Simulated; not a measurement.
# Rh4Al2Ca4, PBE: a self-consistent calculation at fixed positions

Program: an electronic-structure code (development build), plane waves with its own PAW datasets. The cell is a known structure type with other elements put in, then strained and with its atoms displaced. It was generated, and needn't be a real material.

## Input

Lengths are in Å, energies in eV and positions fractional. Keys for the starting density, mixing and convergence are left out.

```yaml
crystal:
  lattice:
    - [0.006797, 5.619741, 0.091126]
    - [5.026502, -2.803967, 0.046779]
    - [1.548816, -0.117437, -7.663336]
  atoms:
    - { symbol: Rh, position: [0.221491, 0.241784, 0.993903] }
    - { symbol: Rh, position: [0.968798, 0.711668, 0.493934] }
    - { symbol: Rh, position: [0.721574, 0.732305, 0.003623] }
    - { symbol: Rh, position: [0.007863, 0.243806, 0.482091] }
    - { symbol: Al, position: [0.126022, 0.032124, 0.732348] }
    - { symbol: Al, position: [0.8949, 0.995064, 0.254707] }
    - { symbol: Ca, position: [0.456512, 0.699605, 0.674114] }
    - { symbol: Ca, position: [0.804967, 0.310385, 0.830275] }
    - { symbol: Ca, position: [0.487474, 0.295377, 0.367699] }
    - { symbol: Ca, position: [0.196849, 0.659211, 0.155486] }
kpoints:
  mp_grid: { grid: [4, 4, 3], shift: [0.0, 0.0, 0.0] }
magnetization:
  spin_polarized: false
scf:
  occupations: { method: fermi_dirac }
  lower_state_search: "off"
hamiltonian:
  pseudopotentials: { kind: paw }
  xc: pbe
basis:
  ecutwfc: 420
```

## Result

- Free energy: -33959.2266 eV per cell, -3395.9227 eV per atom (its zero depends on the PAW datasets)
- Energy extrapolated to zero smearing: -33959.1329 eV per cell
- Valence electrons: 114
- k-points at the start of the run: 26
- Spin: not polarised

Electrons near each atom are the smooth valence density's integral over a sphere (radii in Å: Rh 1.40, Al 1.40, Ca 1.40). The spheres may overlap, only waves up to 11 Å⁻¹ are summed, and the values aren't ionic charges.

| Atom | Electrons |
|---|---|
| Rh 1 | 16.28 |
| Rh 2 | 16.26 |
| Rh 3 | 16.17 |
| Rh 4 | 16.40 |
| Al 5 | 2.27 |
| Al 6 | 2.42 |
| Ca 7 | 8.49 |
| Ca 8 | 8.52 |
| Ca 9 | 8.55 |
| Ca 10 | 8.50 |

Long-wave Fourier components of the smooth valence density, as its integral over the cell times exp(-iG·r), in electrons:

| h k l | d, Å | Re | Im |
|---|---|---|---|
| 0 0 1 | 7.688 | -1.03 | -0.41 |
| 0 1 0 | 4.948 | -12.0 | -1.53 |
| 1 0 0 | 4.903 | 20.9 | -0.80 |
| 1 -1 0 | 4.868 | 19.7 | 4.85 |
| 0 1 1 | 4.551 | 0.48 | 2.50 |
| 1 -1 -1 | 4.347 | 24.2 | 6.94 |
| 1 0 1 | 4.254 | -23.9 | -3.79 |
| 1 0 -1 | 4.023 | -8.40 | 1.50 |
| 1 -1 1 | 3.913 | 9.13 | 2.77 |
| 0 1 -1 | 3.857 | 0.84 | 1.35 |
| 0 0 2 | 3.844 | 38.1 | 4.76 |
| 0 1 2 | 3.341 | 22.6 | -0.78 |
| 1 -1 -2 | 3.203 | 16.9 | -4.07 |
| 1 0 2 | 3.120 | 13.4 | 3.94 |

This state isn't known to be the ground state.
